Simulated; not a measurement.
# Cs4Se4Au2, r2SCAN: a self-consistent calculation at fixed positions

Program: an electronic-structure code (development build), plane waves with its own PAW datasets. The cell is a known structure type with other elements put in, then strained and with its atoms displaced. It was generated, and needn't be a real material.

## Input

Lengths are in Å, energies in eV and positions fractional. Keys for the starting density, mixing and convergence are left out.

```yaml
crystal:
  lattice:
    - [0.059166, 0.008525, 6.670897]
    - [7.340567, 0.033946, 0.066168]
    - [3.672354, 6.940835, -3.293474]
  atoms:
    - { symbol: Cs, position: [0.162501, 0.194547, 0.307696] }
    - { symbol: Cs, position: [0.826209, 0.832003, 0.704903] }
    - { symbol: Cs, position: [0.373794, 0.486522, 0.726032] }
    - { symbol: Cs, position: [0.646195, 0.535397, 0.30672] }
    - { symbol: Se, position: [0.9097, 0.289888, 0.803677] }
    - { symbol: Se, position: [0.112805, 0.691178, 0.202689] }
    - { symbol: Se, position: [0.599768, 0.115186, 0.198415] }
    - { symbol: Se, position: [0.400174, 0.942062, 0.774728] }
    - { symbol: Au, position: [0.259625, 0.056818, 0.980738] }
    - { symbol: Au, position: [0.771917, 0.001142, 0.001501] }
kpoints:
  mp_grid: { grid: [3, 3, 3], shift: [0.5, 0.0, 0.5] }
magnetization:
  spin_polarized: false
scf:
  occupations: { method: fermi_dirac, width: 0.0167 }
  lower_state_search: "off"
hamiltonian:
  pseudopotentials: { kind: paw }
  xc: r2scan
basis:
  ecutwfc: 500
```

## Result

- Free energy: -70990.2246 eV per cell, -7099.0225 eV per atom (its zero depends on the PAW datasets)
- Energy extrapolated to zero smearing: -70990.2155 eV per cell
- Valence electrons: 138
- k-points at the start of the run: 14
- Spin: not polarised

Electrons near each atom are the smooth valence density's integral over a sphere (radii in Å: Cs 1.40, Se 1.40, Au 1.40). The spheres may overlap, only waves up to 11 Å⁻¹ are summed, and the values aren't ionic charges.

| Atom | Electrons |
|---|---|
| Cs 1 | 6.72 |
| Cs 2 | 6.72 |
| Cs 3 | 6.71 |
| Cs 4 | 6.70 |
| Se 5 | 15.20 |
| Se 6 | 14.98 |
| Se 7 | 15.06 |
| Se 8 | 15.02 |
| Au 9 | 17.94 |
| Au 10 | 17.87 |

Long-wave Fourier components of the smooth valence density, as its integral over the cell times exp(-iG·r), in electrons:

| h k l | d, Å | Re | Im |
|---|---|---|---|
| 0 0 1 | 6.928 | 42.7 | 2.80 |
| 0 1 1 | 6.511 | 40.4 | -1.68 |
| 0 1 0 | 6.461 | 40.9 | -10.6 |
| 1 0 0 | 6.016 | -1.10 | -1.07 |
| 1 0 -1 | 6.004 | 2.08 | 1.24 |
| 1 1 0 | 4.981 | -6.48 | 2.60 |
| 1 -1 -1 | 4.893 | 4.64 | -1.84 |
| 1 1 1 | 4.059 | 30.0 | 0.28 |
| 1 1 -1 | 4.029 | -34.8 | 8.09 |
| 1 -1 -2 | 4.005 | 33.7 | -5.38 |
| 1 -1 0 | 3.989 | -23.3 | -0.21 |
| 0 1 2 | 3.925 | 32.0 | -3.59 |
| 0 1 -1 | 3.893 | 25.9 | -13.4 |
| 1 0 1 | 3.801 | 3.58 | 0.07 |

This state isn't known to be the ground state.
